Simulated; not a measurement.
# Zn4Pd2O8, r2SCAN: a self-consistent calculation at fixed positions

Program: an electronic-structure code (development build), plane waves with its own PAW datasets. The cell is strained, with displaced atoms. It was generated, and needn't be a real material.

## Input

Lengths are in Å, energies in eV and positions fractional. Keys for the starting density, mixing and convergence are left out.

```yaml
crystal:
  lattice:
    - [0.005793, 4.19891, 4.222808]
    - [4.205068, 0.000157, 4.228444]
    - [4.169244, 4.168721, 0.035981]
  atoms:
    - { symbol: Zn, position: [0.498966, 0.485158, 0.505222] }
    - { symbol: Zn, position: [0.011798, 0.50322, 0.483839] }
    - { symbol: Zn, position: [0.500113, 0.516849, 0.001331] }
    - { symbol: Zn, position: [0.500147, 0.998994, 0.504319] }
    - { symbol: Pd, position: [0.872112, 0.874328, 0.862006] }
    - { symbol: Pd, position: [0.127061, 0.123609, 0.139573] }
    - { symbol: O, position: [0.261126, 0.246265, 0.248263] }
    - { symbol: O, position: [0.238057, 0.756699, 0.7491] }
    - { symbol: O, position: [0.263663, 0.227915, 0.741514] }
    - { symbol: O, position: [0.748165, 0.254611, 0.744514] }
    - { symbol: O, position: [0.775593, 0.241631, 0.242435] }
    - { symbol: O, position: [0.743212, 0.739971, 0.757055] }
    - { symbol: O, position: [0.256829, 0.745937, 0.259157] }
    - { symbol: O, position: [0.739428, 0.754073, 0.249426] }
kpoints:
  mp_grid: { grid: [4, 4, 4], shift: [0.5, 0.0, 0.5] }
magnetization:
  spin_polarized: false
scf:
  occupations: { method: fermi_dirac }
  lower_state_search: "off"
hamiltonian:
  pseudopotentials: { kind: paw }
  xc: r2scan
basis:
  ecutwfc: 500
```

## Result

- Free energy: -31809.9530 eV per cell, -2272.1395 eV per atom (its zero depends on the PAW datasets)
- Energy extrapolated to zero smearing: -31809.8527 eV per cell
- Valence electrons: 132
- k-points at the start of the run: 32
- Spin: not polarised

Electrons near each atom are the smooth valence density's integral over a sphere (radii in Å: Zn 1.40, Pd 1.40, O 0.95). The spheres may overlap, only waves up to 11 Å⁻¹ are summed, and the values aren't ionic charges.

| Atom | Electrons |
|---|---|
| Zn 1 | 11.64 |
| Zn 2 | 11.57 |
| Zn 3 | 11.65 |
| Zn 4 | 11.74 |
| Pd 5 | 18.52 |
| Pd 6 | 18.68 |
| O 7 | 5.79 |
| O 8 | 5.76 |
| O 9 | 5.74 |
| O 10 | 5.72 |
| O 11 | 5.83 |
| O 12 | 5.80 |
| O 13 | 5.78 |
| O 14 | 5.72 |

Long-wave Fourier components of the smooth valence density, as its integral over the cell times exp(-iG·r), in electrons:

| h k l | d, Å | Re | Im |
|---|---|---|---|
| 1 1 1 | 4.856 | -2.78 | -2.01 |
| 0 1 0 | 4.856 | 1.62 | 0.57 |
| 1 0 0 | 4.848 | -0.21 | -0.80 |
| 0 0 1 | 4.801 | -1.52 | -0.56 |
| 1 1 0 | 4.207 | -0.43 | -0.57 |
| 0 1 1 | 4.184 | -2.32 | 2.81 |
| 1 0 1 | 4.184 | -2.85 | -0.06 |
| 1 2 1 | 2.982 | -22.3 | 2.03 |
| 2 1 1 | 2.978 | -22.6 | 0.39 |
| 1 -1 0 | 2.969 | 22.5 | 0.05 |
| 0 1 -1 | 2.956 | 22.1 | 0.83 |
| 1 0 -1 | 2.952 | 22.6 | 3.07 |
| 1 1 2 | 2.948 | -21.9 | -0.09 |
| 2 2 1 | 2.545 | -30.4 | -2.35 |

This state isn't known to be the ground state.
